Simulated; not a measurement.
# Lu2Si2Al, a composed functional: a self-consistent calculation at fixed positions

Program: an electronic-structure code (development build), plane waves with its own PAW datasets. The cell is a crystal's, with a point defect. It was generated, and needn't be a real material.

## Input

Lengths are in Å, energies in eV and positions fractional. Keys for the starting density, mixing and convergence are left out.

```yaml
crystal:
  lattice:
    - [-0.034191, 0.0001, 3.964764]
    - [4.123871, -2.81033, 1.946352]
    - [4.205584, 2.880967, -2.018271]
  atoms:
    - { symbol: Lu, position: [0.496532, 0.706357, 0.713924] }
    - { symbol: Si, position: [0.502412, 0.285058, 0.291201] }
    - { symbol: Si, position: [0.800479, 0.706907, 0.29257] }
    - { symbol: Lu, position: [0.199871, 0.291507, 0.710936] }
    - { symbol: Al, position: [0.985228, 0.998815, 0.00236] }
kpoints:
  mp_grid: { grid: [3, 2, 2], shift: [0, 0, 0] }
magnetization:
  spin_polarized: false
scf:
  occupations: { method: fermi_dirac }
hamiltonian:
  pseudopotentials: { kind: paw }
  xc:
    exchange: pbe
    correlation: pbe
    exx: [{ coeff: 0.177, omega: 0.917 }, { coeff: 0.063 }]
basis:
  ecutwfc: 420
```

## Result

The hybrid ran on the mesh above. Its free energy and density were then corrected to a 6×4×4 mesh, by adding the change that a PBE run showed between the two meshes.

- Free energy: -31271.7440 eV per cell, -6254.3488 eV per atom (its zero depends on the PAW datasets)
- Valence electrons: 61
- k-points at the start of the run: 8
- Spin: not polarised

Electrons near each atom are the smooth valence density's integral over a sphere (radii in Å: Lu 1.40, Si 1.40, Al 1.40). The spheres may overlap, only waves up to 11 Å⁻¹ are summed, and the values aren't ionic charges.

| Atom | Electrons |
|---|---|
| Lu 1 | 23.04 |
| Si 2 | 3.05 |
| Si 3 | 3.56 |
| Lu 4 | 23.48 |
| Al 5 | 2.32 |

Long-wave Fourier components of the smooth valence density, as its integral over the cell times exp(-iG·r), in electrons:

| h k l | d, Å | Re | Im |
|---|---|---|---|
| 0 0 1 | 4.736 | -9.51 | 36.2 |
| 0 1 0 | 4.662 | -10.7 | -0.20 |
| 0 1 1 | 4.164 | 4.17 | -9.01 |
| 1 0 -1 | 3.604 | -15.4 | 15.8 |
| 1 1 0 | 3.556 | -13.7 | -17.3 |
| 1 0 0 | 3.253 | -12.5 | -16.1 |
| 1 1 -1 | 3.252 | -14.8 | 15.1 |
| 0 1 -1 | 2.845 | 2.63 | 8.32 |
| 1 0 -2 | 2.593 | 17.8 | 8.53 |
| 1 -1 -1 | 2.569 | 19.7 | -20.9 |
| 1 1 1 | 2.558 | 18.8 | -6.74 |
| 1 2 0 | 2.534 | 16.8 | 22.5 |
| 0 1 2 | 2.512 | 6.93 | 3.43 |
| 0 2 1 | 2.478 | 6.70 | -24.4 |

This state isn't known to be the ground state.
